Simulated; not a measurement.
# S4HgP, PBEsol with spin-orbit coupling: a self-consistent calculation at fixed positions

Program: an electronic-structure code (development build), plane waves with its own PAW datasets. The cell is a known structure type with other elements put in, at an estimated volume. It was generated, and needn't be a real material.

## Input

Lengths are in Å, energies in eV and positions fractional. Keys for the starting density, mixing and convergence are left out.

```yaml
crystal:
  lattice:
    - [0.0, 5.556817, 0.0]
    - [5.556817, 0.0, 0.0]
    - [2.778408, 2.778408, -4.475693]
  atoms:
    - { symbol: S, position: [0.3691, 0.4359, 0.7396] }
    - { symbol: S, position: [0.5641, 0.1087, 0.2604] }
    - { symbol: S, position: [0.8913, 0.8245, 0.7396] }
    - { symbol: S, position: [0.1755, 0.6309, 0.2604] }
    - { symbol: Hg, position: [0.0, 0.0, 0.0] }
    - { symbol: P, position: [0.25, 0.75, 0.5] }
kpoints:
  mp_grid: { grid: [4, 4, 4], shift: [0.0, 0.0, 0.0] }
magnetization:
  noncollinear: true
  spin_orbit: true
scf:
  occupations: { method: fermi_dirac, width: 0.1342 }
hamiltonian:
  pseudopotentials: { kind: paw_fr }
  xc: pbesol
basis:
  ecutwfc: 420
```

## Result

- Free energy: -17987.9363 eV per cell, -2997.9894 eV per atom (its zero depends on the PAW datasets)
- Energy extrapolated to zero smearing: -17987.8195 eV per cell
- Valence electrons: 49
- k-points at the start of the run: 14
- Spin: spinor wavefunctions, with every site's spin moment under 0.01 μB

Electrons near each atom are the smooth valence density's integral over a sphere (radii in Å: S 1.32, Hg 1.40, P 1.39). The spheres may overlap, only waves up to 11 Å⁻¹ are summed, and the values aren't ionic charges.

| Atom | Electrons |
|---|---|
| S 1 | 5.41 |
| S 2 | 5.41 |
| S 3 | 5.41 |
| S 4 | 5.41 |
| Hg 5 | 18.75 |
| P 6 | 5.79 |

Long-wave Fourier components of the smooth valence density, as its integral over the cell times exp(-iG·r), in electrons:

| h k l | d, Å | Re | Im |
|---|---|---|---|
| 0 1 0 | 4.721 | 14.6 | 5.70 |
| 1 0 0 | 4.721 | 14.6 | -5.70 |
| 0 1 1 | 4.721 | 14.6 | -5.70 |
| 1 0 1 | 4.721 | 14.6 | 5.70 |
| 0 0 1 | 4.476 | 11.7 | 0.00 |
| 1 -1 0 | 3.929 | 12.0 | 0.00 |
| 1 1 1 | 3.929 | 12.0 | 0.00 |
| 1 1 0 | 2.953 | 13.9 | 9.34 |
| 1 1 2 | 2.953 | 13.9 | -9.34 |
| 1 -1 1 | 2.953 | 13.9 | 9.34 |
| 1 -1 -1 | 2.953 | 13.9 | -9.34 |
| 0 2 1 | 2.778 | 5.23 | 0.00 |
| 2 0 1 | 2.778 | 5.23 | 0.00 |
| 0 1 -1 | 2.629 | 11.8 | 0.00 |

This state isn't known to be the ground state.
